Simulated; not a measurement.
# La3Zr3Sn3, PBEsol: a self-consistent calculation at fixed positions

Program: an electronic-structure code (development build), plane waves with its own PAW datasets. The cell is a known structure type with other elements put in, at an estimated volume. It was generated, and needn't be a real material.

## Input

Lengths are in Å, energies in eV and positions fractional. Keys for the starting density, mixing and convergence are left out.

```yaml
crystal:
  lattice:
    - [8.032612, 0.0, 0.0]
    - [-4.016306, 6.956451, 0.0]
    - [0.0, 0.0, 4.017404]
  atoms:
    - { symbol: La, position: [0.0, 0.0, 0.5] }
    - { symbol: Zr, position: [0.602, 0.0, 0.5] }
    - { symbol: Zr, position: [0.398, 0.398, 0.5] }
    - { symbol: Zr, position: [0.0, 0.602, 0.5] }
    - { symbol: Sn, position: [0.265, 0.0, 0.0] }
    - { symbol: Sn, position: [0.735, 0.735, 0.0] }
    - { symbol: Sn, position: [0.0, 0.265, 0.0] }
    - { symbol: La, position: [0.3333, 0.6667, 0.0] }
    - { symbol: La, position: [0.6667, 0.3333, 0.0] }
kpoints:
  mp_grid: { grid: [3, 3, 5], shift: [0.0, 0.0, 0.5] }
magnetization:
  spin_polarized: false
scf:
  occupations: { method: fermi_dirac, width: 0.0896 }
  lower_state_search: "off"
hamiltonian:
  pseudopotentials: { kind: paw }
  xc: pbesol
basis:
  ecutwfc: 420
```

## Result

- Free energy: -48716.8349 eV per cell, -5412.9817 eV per atom (its zero depends on the PAW datasets)
- Energy extrapolated to zero smearing: -48716.6771 eV per cell
- Valence electrons: 111
- k-points at the start of the run: 12
- Spin: not polarised

Electrons near each atom are the smooth valence density's integral over a sphere (radii in Å: La 1.40, Zr 1.40, Sn 1.40). The spheres may overlap, only waves up to 11 Å⁻¹ are summed, and the values aren't ionic charges.

| Atom | Electrons |
|---|---|
| La 1 | 8.63 |
| Zr 2 | 9.98 |
| Zr 3 | 9.98 |
| Zr 4 | 9.98 |
| Sn 5 | 12.46 |
| Sn 6 | 12.46 |
| Sn 7 | 12.46 |
| La 8 | 8.54 |
| La 9 | 8.54 |

Long-wave Fourier components of the smooth valence density, as its integral over the cell times exp(-iG·r), in electrons:

| h k l | d, Å | Re | Im |
|---|---|---|---|
| 0 1 0 | 6.956 | 3.90 | 0.00 |
| 1 0 0 | 6.956 | 3.90 | 0.00 |
| 1 -1 0 | 6.956 | 3.89 | 0.00 |
| 0 0 1 | 4.017 | 12.9 | 0.00 |
| 1 1 0 | 4.016 | -3.88 | -5.24 |
| 1 -2 0 | 4.016 | -3.88 | -5.24 |
| 2 -1 0 | 4.016 | -3.88 | 5.24 |
| 0 1 1 | 3.479 | 1.50 | 0.00 |
| 0 1 -1 | 3.479 | 1.50 | 0.00 |
| 1 0 1 | 3.479 | 1.50 | 0.00 |
| 1 0 -1 | 3.479 | 1.50 | 0.00 |
| 1 -1 1 | 3.479 | 1.49 | 0.00 |
| 1 -1 -1 | 3.479 | 1.49 | 0.00 |
| 0 2 0 | 3.478 | 1.93 | 0.00 |

This state isn't known to be the ground state.
